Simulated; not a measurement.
# Ru4Si4Ce2, r2SCAN: a self-consistent calculation at fixed positions

Program: an electronic-structure code (development build), plane waves with its own PAW datasets. The cell is a known structure type with other elements put in, at an estimated volume. It was generated, and needn't be a real material.

## Input

Lengths are in Å, energies in eV and positions fractional. Keys for the starting density, mixing and convergence are left out.

```yaml
crystal:
  lattice:
    - [4.16924672, 4.16924672, 0.0]
    - [6.25387008, 2.08462336, -4.81669633]
    - [2.08462336, 6.25387008, -4.81669633]
  atoms:
    - { symbol: Ru, position: [0.25, 0.0, 0.5] }
    - { symbol: Ru, position: [0.75, 0.5, 0.0] }
    - { symbol: Ru, position: [0.25, 0.5, 0.0] }
    - { symbol: Ru, position: [0.75, 0.0, 0.5] }
    - { symbol: Si, position: [0.25, 0.125, 0.125] }
    - { symbol: Si, position: [0.75, 0.625, 0.625] }
    - { symbol: Si, position: [0.25, 0.375, 0.375] }
    - { symbol: Si, position: [0.75, 0.875, 0.875] }
    - { symbol: Ce, position: [0.0, 0.0, 0.0] }
    - { symbol: Ce, position: [0.5, 0.5, 0.5] }
kpoints:
  mp_grid: { grid: [5, 4, 4], shift: [0.0, 0.0, 0.0] }
magnetization:
  spin_polarized: true
scf:
  occupations: { method: fermi_dirac, width: 0.0272 }
hamiltonian:
  pseudopotentials: { kind: paw }
  xc: r2scan
basis:
  ecutwfc: 500
```

## Result

- Free energy: -39307.6484 eV per cell, -3930.7648 eV per atom (its zero depends on the PAW datasets)
- Energy extrapolated to zero smearing: -39307.6383 eV per cell
- Valence electrons: 104
- k-points at the start of the run: 42 (the crystal's symmetry wasn't imposed)
- Spin: collinear
- Total spin moment of the cell: about 2.0 μB

Electrons near each atom are the smooth valence density's integral over a sphere (radii in Å: Ru 1.40, Si 1.40, Ce 1.40). The spheres may overlap, only waves up to 11 Å⁻¹ are summed, and the values aren't ionic charges. The spin moments are the program's own, from other spheres that don't overlap.

| Atom | Electrons | Spin moment, μB |
|---|---|---|
| Ru 1 | 15.46 | 0.01 |
| Ru 2 | 15.46 | 0.01 |
| Ru 3 | 15.46 | 0.01 |
| Ru 4 | 15.46 | 0.01 |
| Si 5 | 3.97 | 0.00 |
| Si 6 | 3.97 | 0.00 |
| Si 7 | 3.97 | 0.00 |
| Si 8 | 3.97 | 0.00 |
| Ce 9 | 9.33 | 0.77 |
| Ce 10 | 9.33 | 0.77 |

Long-wave Fourier components of the smooth valence density, as its integral over the cell times exp(-iG·r), in electrons:

| h k l | d, Å | Re | Im |
|---|---|---|---|
| 0 1 1 | 4.817 | -36.4 | 0.00 |
| 1 0 1 | 3.826 | 7.60 | 0.00 |
| 1 1 0 | 3.826 | 7.60 | 0.00 |
| 1 1 2 | 3.826 | 7.60 | 0.00 |
| 1 2 1 | 3.826 | 7.60 | 0.00 |
| 0 1 -1 | 2.948 | -25.3 | 0.00 |
| 2 2 2 | 2.948 | -25.3 | 0.00 |
| 1 0 -1 | 2.544 | 8.19 | 0.00 |
| 1 2 3 | 2.544 | 8.18 | 0.00 |
| 1 3 2 | 2.544 | 8.18 | 0.00 |
| 1 -1 0 | 2.544 | 8.19 | 0.00 |
| 0 0 2 | 2.514 | 38.3 | 0.00 |
| 2 1 1 | 2.514 | 38.3 | 0.00 |
| 0 2 0 | 2.514 | 38.3 | 0.00 |

This state isn't known to be the ground state. An open f shell has many self-consistent states, and a run often ends in a higher one.
